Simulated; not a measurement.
# Be8C4, r2SCAN: a self-consistent calculation at fixed positions

Program: an electronic-structure code (development build), plane waves with its own PAW datasets. The cell is strained, with displaced atoms. It was generated, and needn't be a real material.

## Input

Lengths are in Å, energies in eV and positions fractional. Keys for the starting density, mixing and convergence are left out.

```yaml
crystal:
  lattice:
    - [-4.16266, 2.086444, 2.078788]
    - [2.165807, -2.086072, 4.326159]
    - [2.119693, 2.122099, 0.041071]
  atoms:
    - { symbol: Be, position: [0.124112, 0.195904, 0.566064] }
    - { symbol: Be, position: [0.127806, 0.693312, 0.076399] }
    - { symbol: Be, position: [0.628097, 0.936733, 0.806703] }
    - { symbol: Be, position: [0.618077, 0.443101, 0.3174] }
    - { symbol: Be, position: [0.369968, 0.575054, 0.700233] }
    - { symbol: Be, position: [0.364477, 0.061262, 0.186739] }
    - { symbol: Be, position: [0.877627, 0.311745, 0.940511] }
    - { symbol: Be, position: [0.873924, 0.811878, 0.438708] }
    - { symbol: C, position: [0.000193, 0.00123, 0.985741] }
    - { symbol: C, position: [0.007675, 0.497473, 0.495942] }
    - { symbol: C, position: [0.498143, 0.752757, 0.245671] }
    - { symbol: C, position: [0.498847, 0.246862, 0.755393] }
kpoints:
  mp_grid: { grid: [4, 4, 6], shift: [0.0, 0.5, 0.0] }
magnetization:
  spin_polarized: false
scf:
  occupations: { method: fermi_dirac }
  lower_state_search: "off"
hamiltonian:
  pseudopotentials: { kind: paw }
  xc: r2scan
basis:
  ecutwfc: 500
```

## Result

- Free energy: -1756.3581 eV per cell, -146.3632 eV per atom (its zero depends on the PAW datasets)
- Energy extrapolated to zero smearing: -1756.3581 eV per cell
- Valence electrons: 32
- k-points at the start of the run: 48
- Spin: not polarised

Electrons near each atom are the smooth valence density's integral over a sphere (radii in Å: Be 1.31, C 1.06). The spheres may overlap, only waves up to 11 Å⁻¹ are summed, and the values aren't ionic charges.

| Atom | Electrons |
|---|---|
| Be 1 | 3.51 |
| Be 2 | 3.49 |
| Be 3 | 3.45 |
| Be 4 | 3.30 |
| Be 5 | 3.49 |
| Be 6 | 3.47 |
| Be 7 | 3.39 |
| Be 8 | 3.36 |
| C 9 | 4.34 |
| C 10 | 4.32 |
| C 11 | 4.35 |
| C 12 | 4.27 |

Long-wave Fourier components of the smooth valence density, as the integral over the cell of the density times exp(-iG·r), in electrons:

| h k l | d, Å | Re | Im |
|---|---|---|---|
| 0 1 0 | 5.197 | 0.14 | 0.05 |
| 1 0 0 | 4.827 | 0.05 | -0.37 |
| 1 -1 0 | 3.865 | -0.09 | 0.34 |
| 1 1 0 | 3.279 | -0.06 | 0.00 |
| 0 0 1 | 2.877 | 0.15 | 0.15 |
| 1 0 -1 | 2.850 | -0.09 | -0.07 |
| 0 2 0 | 2.598 | -0.08 | 0.00 |
| 1 -1 -1 | 2.578 | 0.09 | -0.41 |
| 0 1 -1 | 2.545 | 0.00 | -0.27 |
| 0 1 1 | 2.490 | 8.23 | 0.27 |
| 1 -2 0 | 2.462 | 8.00 | -0.13 |
| 1 1 -1 | 2.427 | 7.82 | -0.27 |
| 2 0 0 | 2.413 | 7.62 | -0.14 |
| 2 -1 0 | 2.340 | 0.05 | 0.27 |

This state isn't known to be the ground state.
